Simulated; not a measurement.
# Cd4Tl4Sb4Ga, PBE: a self-consistent calculation at fixed positions

Program: an electronic-structure code (development build), plane waves with its own PAW datasets. The cell is a crystal's, with a point defect. It was generated, and needn't be a real material.

## Input

Lengths are in Å, energies in eV and positions fractional. Keys for the starting density, mixing and convergence are left out.

```yaml
crystal:
  lattice:
    - [8.130773, 0.083692, -0.018553]
    - [0.049998, 4.848919, 0.138445]
    - [-0.019318, 0.241293, 8.281183]
  atoms:
    - { symbol: Cd, position: [0.871578, 0.742755, 0.402353] }
    - { symbol: Cd, position: [0.673597, 0.266561, 0.901799] }
    - { symbol: Cd, position: [0.349989, 0.751272, 0.096732] }
    - { symbol: Cd, position: [0.172605, 0.29233, 0.598856] }
    - { symbol: Tl, position: [0.489488, 0.756773, 0.665889] }
    - { symbol: Tl, position: [0.005794, 0.275424, 0.161721] }
    - { symbol: Tl, position: [0.995954, 0.7447, 0.822169] }
    - { symbol: Tl, position: [0.496329, 0.19493, 0.326848] }
    - { symbol: Sb, position: [0.695346, 0.753283, 0.106691] }
    - { symbol: Sb, position: [0.809976, 0.286041, 0.578044] }
    - { symbol: Sb, position: [0.198629, 0.734417, 0.393496] }
    - { symbol: Sb, position: [0.293075, 0.224314, 0.894185] }
    - { symbol: Ga, position: [0.969654, 0.727436, 0.13732] }
kpoints:
  mp_grid: { grid: [3, 4, 2], shift: [0.5, 0.0, 0.5] }
magnetization:
  spin_polarized: false
scf:
  occupations: { method: fermi_dirac, width: 0.0306 }
  lower_state_search: "off"
hamiltonian:
  pseudopotentials: { kind: paw }
  xc: pbe
basis:
  ecutwfc: 420
```

## Result

- Free energy: -108510.1816 eV per cell, -8346.9370 eV per atom (its zero depends on the PAW datasets)
- Energy extrapolated to zero smearing: -108510.1755 eV per cell
- Valence electrons: 205
- k-points at the start of the run: 12
- Spin: not polarised

Electrons near each atom are the smooth valence density's integral over a sphere (radii in Å: Cd 1.40, Tl 1.40, Sb 1.40, Ga 1.40). The spheres may overlap, only waves up to 11 Å⁻¹ are summed, and the values aren't ionic charges.

| Atom | Electrons |
|---|---|
| Cd 1 | 19.04 |
| Cd 2 | 18.70 |
| Cd 3 | 18.81 |
| Cd 4 | 18.85 |
| Tl 5 | 11.21 |
| Tl 6 | 11.55 |
| Tl 7 | 11.31 |
| Tl 8 | 11.24 |
| Sb 9 | 13.38 |
| Sb 10 | 13.15 |
| Sb 11 | 13.25 |
| Sb 12 | 13.16 |
| Ga 13 | 13.06 |

Long-wave Fourier components of the smooth valence density, as its integral over the cell times exp(-iG·r), in electrons:

| h k l | d, Å | Re | Im |
|---|---|---|---|
| 0 0 1 | 8.271 | 6.70 | -10.8 |
| 1 0 0 | 8.129 | 15.2 | -0.99 |
| 1 0 -1 | 5.814 | -19.9 | 12.4 |
| 1 0 1 | 5.782 | -14.6 | -4.73 |
| 0 1 0 | 4.842 | -8.17 | 12.7 |
| 0 1 1 | 4.288 | 43.1 | 3.18 |
| 1 1 0 | 4.199 | -11.1 | 8.92 |
| 0 0 2 | 4.135 | 14.4 | -10.3 |
| 1 -1 0 | 4.122 | -9.47 | -11.9 |
| 0 1 -1 | 4.077 | -34.7 | 8.89 |
| 2 0 0 | 4.065 | -12.7 | 9.69 |
| 1 1 1 | 3.817 | 19.2 | 1.39 |
| 1 -1 -1 | 3.768 | 2.42 | -8.98 |
| 1 0 -2 | 3.694 | 9.57 | 7.24 |

This state isn't known to be the ground state.
